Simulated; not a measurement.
# La4Se4Cu4S4, r2SCAN: a self-consistent calculation at fixed positions

Program: an electronic-structure code (development build), plane waves with its own PAW datasets. The cell is a known structure type with other elements put in, then strained and with its atoms displaced. It was generated, and needn't be a real material.

## Input

Lengths are in Å, energies in eV and positions fractional. Keys for the starting density, mixing and convergence are left out.

```yaml
crystal:
  lattice:
    - [6.278546, -0.020025, -0.020011]
    - [-0.023952, 7.630831, -0.034047]
    - [-0.657572, -0.03057, 7.266524]
  atoms:
    - { symbol: La, position: [0.346224, 0.028947, 0.211578] }
    - { symbol: La, position: [0.623912, 0.517731, 0.282658] }
    - { symbol: La, position: [0.664405, 0.952753, 0.782709] }
    - { symbol: La, position: [0.35574, 0.449092, 0.744609] }
    - { symbol: Se, position: [0.108828, 0.39408, 0.262607] }
    - { symbol: Se, position: [0.88215, 0.906982, 0.241628] }
    - { symbol: Se, position: [0.873594, 0.602528, 0.71568] }
    - { symbol: Se, position: [0.119727, 0.111313, 0.790632] }
    - { symbol: Cu, position: [0.06606, 0.670676, 0.044812] }
    - { symbol: Cu, position: [0.92691, 0.156529, 0.449037] }
    - { symbol: Cu, position: [0.919372, 0.329366, 0.951572] }
    - { symbol: Cu, position: [0.052785, 0.857884, 0.526385] }
    - { symbol: S, position: [0.601167, 0.277248, 0.993395] }
    - { symbol: S, position: [0.427875, 0.769252, 0.492289] }
    - { symbol: S, position: [0.410832, 0.734053, 0.002338] }
    - { symbol: S, position: [0.592011, 0.236083, 0.505378] }
kpoints:
  mp_grid: { grid: [3, 3, 3], shift: [0.5, 0.5, 0.5] }
magnetization:
  spin_polarized: false
scf:
  occupations: { method: gaussian, width: 0.0576 }
  lower_state_search: "off"
hamiltonian:
  pseudopotentials: { kind: paw }
  xc: r2scan
basis:
  ecutwfc: 500
```

## Result

- Free energy: -77144.4241 eV per cell, -4821.5265 eV per atom (its zero depends on the PAW datasets)
- Energy extrapolated to zero smearing: -77144.4241 eV per cell
- Valence electrons: 208
- k-points at the start of the run: 14
- Spin: not polarised

Electrons near each atom are the smooth valence density's integral over a sphere (radii in Å: La 1.40, Se 1.40, Cu 1.40, S 1.32). The spheres may overlap, only waves up to 11 Å⁻¹ are summed, and the values aren't ionic charges.

| Atom | Electrons |
|---|---|
| La 1 | 8.15 |
| La 2 | 8.18 |
| La 3 | 8.14 |
| La 4 | 8.17 |
| Se 5 | 15.10 |
| Se 6 | 15.21 |
| Se 7 | 15.06 |
| Se 8 | 15.14 |
| Cu 9 | 18.47 |
| Cu 10 | 18.62 |
| Cu 11 | 18.78 |
| Cu 12 | 18.54 |
| S 13 | 5.71 |
| S 14 | 5.46 |
| S 15 | 5.55 |
| S 16 | 5.52 |

Long-wave Fourier components of the smooth valence density, as its integral over the cell times exp(-iG·r), in electrons:

| h k l | d, Å | Re | Im |
|---|---|---|---|
| 0 1 0 | 7.630 | 3.88 | -3.38 |
| 0 0 1 | 7.264 | 1.59 | -2.76 |
| 1 0 0 | 6.251 | 70.0 | 5.04 |
| 0 1 -1 | 5.285 | -28.2 | 0.23 |
| 0 1 1 | 5.238 | -24.2 | -5.08 |
| 1 0 -1 | 4.973 | 1.37 | -2.22 |
| 1 -1 0 | 4.853 | 0.13 | 0.96 |
| 1 1 0 | 4.819 | 11.8 | -1.48 |
| 1 0 1 | 4.534 | -3.53 | -7.47 |
| 1 1 -1 | 4.167 | -38.0 | 2.38 |
| 1 -1 -1 | 4.165 | -41.7 | -1.48 |
| 1 -1 1 | 3.916 | -16.3 | 2.42 |
| 1 1 1 | 3.879 | -10.1 | -7.20 |
| 0 2 0 | 3.815 | -8.20 | 4.20 |

This state isn't known to be the ground state.
